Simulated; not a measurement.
# Sn3Y, a composed functional: a self-consistent calculation at fixed positions

Program: an electronic-structure code (development build), plane waves with its own PAW datasets. The cell matches entry 4343790 of the Crystallography Open Database, at 1.040 times its volume per atom.

## Input

Lengths are in Å, energies in eV and positions fractional. Keys for the starting density, mixing and convergence are left out.

```yaml
crystal:
  lattice:
    - [4.72721, 0.0, 0.0]
    - [0.0, 4.72721, 0.0]
    - [0.0, 0.0, 4.72721]
  atoms:
    - { symbol: Sn, position: [0.0, 0.5, 0.5] }
    - { symbol: Sn, position: [0.5, 0.0, 0.5] }
    - { symbol: Sn, position: [0.5, 0.5, 0.0] }
    - { symbol: "Y", position: [0.0, 0.0, 0.0] }
kpoints:
  mp_grid: { grid: [4, 4, 4], shift: [0.0, 0.0, 0.0] }
magnetization:
  spin_polarized: false
scf:
  occupations: { method: fermi_dirac }
  lower_state_search: "off"
hamiltonian:
  pseudopotentials: { kind: paw }
  xc:
    exchange: { pbe: { weight: 1.0, kappa: 1.055, mu: 0.2329 } }
    correlation: pbe
basis:
  ecutwfc: 420
```

## Result

- Free energy: -21981.7763 eV per cell, -5495.4441 eV per atom (its zero depends on the PAW datasets)
- Energy extrapolated to zero smearing: -21981.7359 eV per cell
- Valence electrons: 53
- k-points at the start of the run: 10
- Spin: not polarised

Electrons near each atom are the smooth valence density's integral over a sphere (radii in Å: Sn 1.40, Y 1.40). The spheres may overlap, only waves up to 11 Å⁻¹ are summed, and the values aren't ionic charges.

| Atom | Electrons |
|---|---|
| Sn 1 | 12.21 |
| Sn 2 | 12.21 |
| Sn 3 | 12.21 |
| Y 4 | 8.83 |

Long-wave Fourier components of the smooth valence density, as its integral over the cell times exp(-iG·r), in electrons:

| h k l | d, Å | Re | Im |
|---|---|---|---|
| 0 0 1 | 4.727 | -3.17 | 0.00 |
| 0 1 0 | 4.727 | -3.17 | 0.00 |
| 1 0 0 | 4.727 | -3.17 | 0.00 |
| 0 1 1 | 3.343 | -3.11 | 0.00 |
| 0 1 -1 | 3.343 | -3.11 | 0.00 |
| 1 0 1 | 3.343 | -3.11 | 0.00 |
| 1 0 -1 | 3.343 | -3.11 | 0.00 |
| 1 1 0 | 3.343 | -3.11 | 0.00 |
| 1 -1 0 | 3.343 | -3.11 | 0.00 |
| 1 1 1 | 2.729 | 27.0 | 0.00 |
| 1 1 -1 | 2.729 | 27.0 | 0.00 |
| 1 -1 1 | 2.729 | 27.0 | 0.00 |
| 1 -1 -1 | 2.729 | 27.0 | 0.00 |
| 0 0 2 | 2.364 | 23.0 | 0.00 |

This state isn't known to be the ground state.
